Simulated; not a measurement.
# Cu4, PBEsol +U: a self-consistent calculation at fixed positions

Program: an electronic-structure code (development build), plane waves with its own PAW datasets. The cell is a known structure type with other elements put in, at an estimated volume. It was generated, and needn't be a real material.

## Input

Lengths are in Å, energies in eV and positions fractional. Keys for the starting density, mixing and convergence are left out.

```yaml
crystal:
  lattice:
    - [2.549065, 0.0, 0.0]
    - [-2.549066, 4.415114, 0.0]
    - [0.0, 0.0, 4.74107]
  atoms:
    - { symbol: Cu, position: [0.33333, 0.333335, 0.25], spin: 1.0 }
    - { symbol: Cu, position: [0.33333, 0.833335, 0.25], spin: 1.0 }
    - { symbol: Cu, position: [0.66666, 0.166665, 0.75], spin: 1.0 }
    - { symbol: Cu, position: [0.66666, 0.666665, 0.75], spin: 1.0 }
kpoints:
  mp_grid: { grid: [8, 4, 4], shift: [0.0, 0.5, 0.0] }
magnetization:
  spin_polarized: true
scf:
  occupations: { method: cold, width: 0.1103 }
hamiltonian:
  pseudopotentials: { kind: paw }
  xc: pbesol
  hubbard:
    projectors: all-electron-ortho-atomic
    sites: [{ species: Cu, l: d, u_eff: 5.22 }]
basis:
  ecutwfc: 420
```

## Result

- Free energy: -26352.7598 eV per cell, -6588.1899 eV per atom (its zero depends on the PAW datasets)
- Energy extrapolated to zero smearing: -26352.7604 eV per cell
- Valence electrons: 76
- k-points at the start of the run: 64 (the crystal's symmetry wasn't imposed)
- Spin: collinear, with every site's spin moment under 0.01 μB

Electrons near each atom are the smooth valence density's integral over a sphere (radii in Å: Cu 1.40). The spheres may overlap, only waves up to 11 Å⁻¹ are summed, and the values aren't ionic charges.

| Atom | Electrons |
|---|---|
| Cu 1 | 18.52 |
| Cu 2 | 18.52 |
| Cu 3 | 18.52 |
| Cu 4 | 18.52 |

Long-wave Fourier components of the smooth valence density, as its integral over the cell times exp(-iG·r), in electrons:

| h k l | d, Å | Re | Im |
|---|---|---|---|
| 0 0 2 | 2.370 | -51.3 | 0.00 |
| 0 2 0 | 2.208 | -24.5 | 0.00 |
| 1 -2 0 | 2.208 | -24.5 | 0.00 |
| 1 0 0 | 2.208 | -24.5 | 0.00 |
| 0 2 1 | 2.001 | 39.5 | 0.00 |
| 0 2 -1 | 2.001 | -39.5 | 0.00 |
| 1 -2 1 | 2.001 | 39.5 | 0.00 |
| 1 -2 -1 | 2.001 | -39.5 | 0.00 |
| 1 0 1 | 2.001 | -39.5 | 0.00 |
| 1 0 -1 | 2.001 | 39.5 | 0.00 |
| 0 2 2 | 1.615 | 18.8 | 0.00 |
| 0 2 -2 | 1.615 | 18.8 | 0.00 |
| 1 -2 2 | 1.615 | 18.8 | 0.00 |
| 1 -2 -2 | 1.615 | 18.8 | 0.00 |

This state isn't known to be the ground state.
